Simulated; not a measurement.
# Ti2F6, r2SCAN +U: a self-consistent calculation at fixed positions

Program: an electronic-structure code (development build), plane waves with its own PAW datasets. The cell is a known structure type with other elements put in, at an estimated volume. It was generated, and needn't be a real material.

## Input

Lengths are in Å, energies in eV and positions fractional. Keys for the starting density, mixing and convergence are left out.

```yaml
crystal:
  lattice:
    - [3.93616748, 0.0, 0.0]
    - [0.0, 3.93616748, 0.0]
    - [0.0, 0.0, 7.87233497]
  atoms:
    - { symbol: Ti, position: [0.0, 0.0, 0.0], spin: 1.0 }
    - { symbol: Ti, position: [0.0, 0.0, 0.5], spin: 1.0 }
    - { symbol: F, position: [0.5, 0.0, 0.0] }
    - { symbol: F, position: [0.5, 0.0, 0.5] }
    - { symbol: F, position: [0.0, 0.5, 0.0] }
    - { symbol: F, position: [0.0, 0.5, 0.5] }
    - { symbol: F, position: [0.0, 0.0, 0.25] }
    - { symbol: F, position: [0.0, 0.0, 0.75] }
kpoints:
  mp_grid: { grid: [5, 5, 3], shift: [0.5, 0.5, 0.0] }
magnetization:
  spin_polarized: true
scf:
  occupations: { method: fermi_dirac }
hamiltonian:
  pseudopotentials: { kind: paw }
  xc: r2scan
  hubbard:
    projectors: all-electron-ortho-atomic
    sites: [{ species: Ti, l: d, u_eff: 2.58 }]
basis:
  ecutwfc: 500
```

## Result

- Free energy: -9876.3736 eV per cell, -1234.5467 eV per atom (its zero depends on the PAW datasets)
- Energy extrapolated to zero smearing: -9876.3736 eV per cell
- Valence electrons: 66
- k-points at the start of the run: 38 (the crystal's symmetry wasn't imposed)
- Spin: collinear
- Total spin moment of the cell: about 2.0 μB

Electrons near each atom are the smooth valence density's integral over a sphere (radii in Å: Ti 1.40, F 0.96). The spheres may overlap, only waves up to 11 Å⁻¹ are summed, and the values aren't ionic charges. The spin moments are the program's own, from other spheres that don't overlap.

| Atom | Electrons | Spin moment, μB |
|---|---|---|
| Ti 1 | 11.44 | 0.73 |
| Ti 2 | 11.44 | 0.73 |
| F 3 | 6.80 | 0.00 |
| F 4 | 6.80 | 0.00 |
| F 5 | 6.80 | 0.00 |
| F 6 | 6.80 | 0.00 |
| F 7 | 6.80 | 0.01 |
| F 8 | 6.80 | 0.01 |

Long-wave Fourier components of the smooth valence density, as its integral over the cell times exp(-iG·r), in electrons:

| h k l | d, Å | Re | Im |
|---|---|---|---|
| 0 0 2 | 3.936 | 29.0 | 0.00 |
| 0 1 0 | 3.936 | 29.1 | 0.00 |
| 1 0 0 | 3.936 | 29.1 | 0.00 |
| 0 1 2 | 2.783 | 2.83 | 0.00 |
| 0 1 -2 | 2.783 | 2.83 | 0.00 |
| 1 0 2 | 2.783 | 2.83 | 0.00 |
| 1 0 -2 | 2.783 | 2.83 | 0.00 |
| 1 1 0 | 2.783 | 2.91 | 0.00 |
| 1 -1 0 | 2.783 | 2.91 | 0.00 |
| 1 1 1 | 2.624 | 0.20 | 0.00 |
| 1 1 -1 | 2.624 | 0.20 | 0.00 |
| 1 -1 1 | 2.624 | -0.20 | 0.00 |
| 1 -1 -1 | 2.624 | -0.20 | 0.00 |
| 1 1 2 | 2.272 | -16.1 | 0.00 |

This state isn't known to be the ground state.
